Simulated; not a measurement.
# RbF3V, r2SCAN0: a self-consistent calculation at fixed positions

Program: an electronic-structure code (development build), plane waves with its own PAW datasets. The cell is strained, with displaced atoms. It was generated, and needn't be a real material.

## Input

Lengths are in Å, energies in eV and positions fractional. Keys for the starting density, mixing and convergence are left out.

```yaml
crystal:
  lattice:
    - [4.176683, -0.172953, 0.016398]
    - [-0.172953, 4.231686, 0.008766]
    - [0.016398, 0.008766, 4.226969]
  atoms:
    - { symbol: Rb, position: [0.005296, 0.011881, 0.001704] }
    - { symbol: F, position: [0.502042, 0.494072, 0.00028] }
    - { symbol: F, position: [0.000378, 0.497625, 0.492344] }
    - { symbol: F, position: [0.496104, 0.995159, 0.50431] }
    - { symbol: V, position: [0.498218, 0.506279, 0.49747], spin: 2.0 }
kpoints:
  mp_grid: { grid: [3, 3, 3], shift: [0, 0, 0] }
magnetization:
  spin_polarized: true
scf:
  occupations: { method: fermi_dirac, width: 0.0511 }
hamiltonian:
  pseudopotentials: { kind: paw }
  xc: r2scan0
basis:
  ecutwfc: 500
```

## Result

The hybrid ran on the mesh above. Its free energy and density were then corrected to a 4×4×4 mesh, by adding the change that an r2SCAN run showed between the two meshes.

- Free energy: -8628.8400 eV per cell, -1725.7680 eV per atom (its zero depends on the PAW datasets)
- Valence electrons: 43
- k-points at the start of the run: 14
- Spin: collinear
- Total spin moment of the cell: about 3.0 μB

Electrons near each atom are the smooth valence density's integral over a sphere (radii in Å: Rb 1.40, F 0.96, V 1.40). The spheres may overlap, only waves up to 11 Å⁻¹ are summed, and the values aren't ionic charges. The spin moments are the program's own, from other spheres that don't overlap.

| Atom | Electrons | Spin moment, μB |
|---|---|---|
| Rb 1 | 7.47 | 0.00 |
| F 2 | 6.78 | 0.03 |
| F 3 | 6.79 | 0.03 |
| F 4 | 6.78 | 0.02 |
| V 5 | 12.11 | 2.30 |

Long-wave Fourier components of the smooth valence density, as its integral over the cell times exp(-iG·r), in electrons:

| h k l | d, Å | Re | Im |
|---|---|---|---|
| 0 0 1 | 4.227 | -10.5 | -0.37 |
| 0 1 0 | 4.221 | -10.5 | -0.18 |
| 1 0 0 | 4.166 | -10.5 | -0.39 |
| 1 -1 0 | 3.095 | 7.20 | 0.47 |
| 0 1 1 | 2.994 | 6.94 | -0.42 |
| 0 1 -1 | 2.980 | 6.91 | -1.45 |
| 1 0 1 | 2.979 | 6.92 | -0.14 |
| 1 0 -1 | 2.955 | 6.86 | 0.50 |
| 1 1 0 | 2.850 | 6.55 | -0.88 |
| 1 -1 1 | 2.500 | 10.7 | -0.67 |
| 1 -1 -1 | 2.494 | 10.6 | -0.56 |
| 1 1 1 | 2.373 | 10.0 | 0.28 |
| 1 1 -1 | 2.354 | 9.94 | 0.39 |
| 0 0 2 | 2.113 | 21.2 | 0.32 |

This state isn't known to be the ground state. A hybrid can settle in a wrong state on a partly filled d or f shell, so these values are doubtful.
